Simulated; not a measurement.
# LiGa3PdMg, PBE with spin-orbit coupling: a self-consistent calculation at fixed positions

Program: an electronic-structure code (development build), plane waves with its own PAW datasets. The cell is a crystal's, with a point defect. It was generated, and needn't be a real material.

## Input

Lengths are in Å, energies in eV and positions fractional. Keys for the starting density, mixing and convergence are left out.

```yaml
crystal:
  lattice:
    - [0.006752, 4.554652, 0.013615]
    - [4.552283, 0.006752, -0.013604]
    - [2.296811, 2.263394, -5.729637]
  atoms:
    - { symbol: Li, position: [0.619671, 0.58277, 0.767171] }
    - { symbol: Ga, position: [0.760341, 0.241815, 0.503163] }
    - { symbol: Ga, position: [0.238232, 0.777313, 0.490813] }
    - { symbol: Pd, position: [0.002952, 0.022241, 0.982361], spin: 1, spin_axis: [0.34934, 0.34426, -0.87146] }
    - { symbol: Ga, position: [0.379653, 0.395122, 0.237153] }
    - { symbol: Mg, position: [0.913963, 0.495171, 0.031195] }
kpoints:
  mp_grid: { grid: [4, 4, 3], shift: [0.5, 0.0, 0.5] }
magnetization:
  noncollinear: true
  spin_orbit: true
scf:
  occupations: { method: gaussian, width: 0.0192 }
hamiltonian:
  pseudopotentials: { kind: paw_fr }
  xc: pbe
basis:
  ecutwfc: 420
```

## Result

- Free energy: -20450.8596 eV per cell, -3408.4766 eV per atom (its zero depends on the PAW datasets)
- Energy extrapolated to zero smearing: -20450.8594 eV per cell
- Valence electrons: 70
- k-points at the start of the run: 48
- Spin: spinor wavefunctions, with every site's spin moment under 0.01 μB

Electrons near each atom are the smooth valence density's integral over a sphere (radii in Å: Li 1.40, Ga 1.40, Pd 1.40, Mg 1.40). The spheres may overlap, only waves up to 11 Å⁻¹ are summed, and the values aren't ionic charges.

| Atom | Electrons |
|---|---|
| Li 1 | 2.75 |
| Ga 2 | 11.81 |
| Ga 3 | 11.77 |
| Pd 4 | 17.20 |
| Ga 5 | 12.07 |
| Mg 6 | 9.58 |

Long-wave Fourier components of the smooth valence density, as its integral over the cell times exp(-iG·r), in electrons:

| h k l | d, Å | Re | Im |
|---|---|---|---|
| 0 0 1 | 5.729 | 2.67 | -9.43 |
| 1 0 0 | 4.241 | 13.5 | -1.80 |
| 0 1 1 | 4.239 | -3.57 | 7.05 |
| 1 0 1 | 4.224 | 10.1 | 9.72 |
| 0 1 0 | 4.222 | -1.80 | -7.82 |
| 1 1 1 | 3.225 | -1.99 | -2.94 |
| 1 -1 0 | 3.215 | -1.35 | -2.81 |
| 1 0 -1 | 2.935 | 22.6 | -2.26 |
| 0 1 2 | 2.935 | 12.9 | 8.77 |
| 1 0 2 | 2.918 | 27.1 | 9.04 |
| 0 1 -1 | 2.917 | 7.17 | -10.0 |
| 0 0 2 | 2.865 | 24.6 | -0.58 |
| 1 -1 -1 | 2.814 | 22.7 | 3.46 |
| 1 1 0 | 2.810 | 24.4 | 0.51 |

This state isn't known to be the ground state.
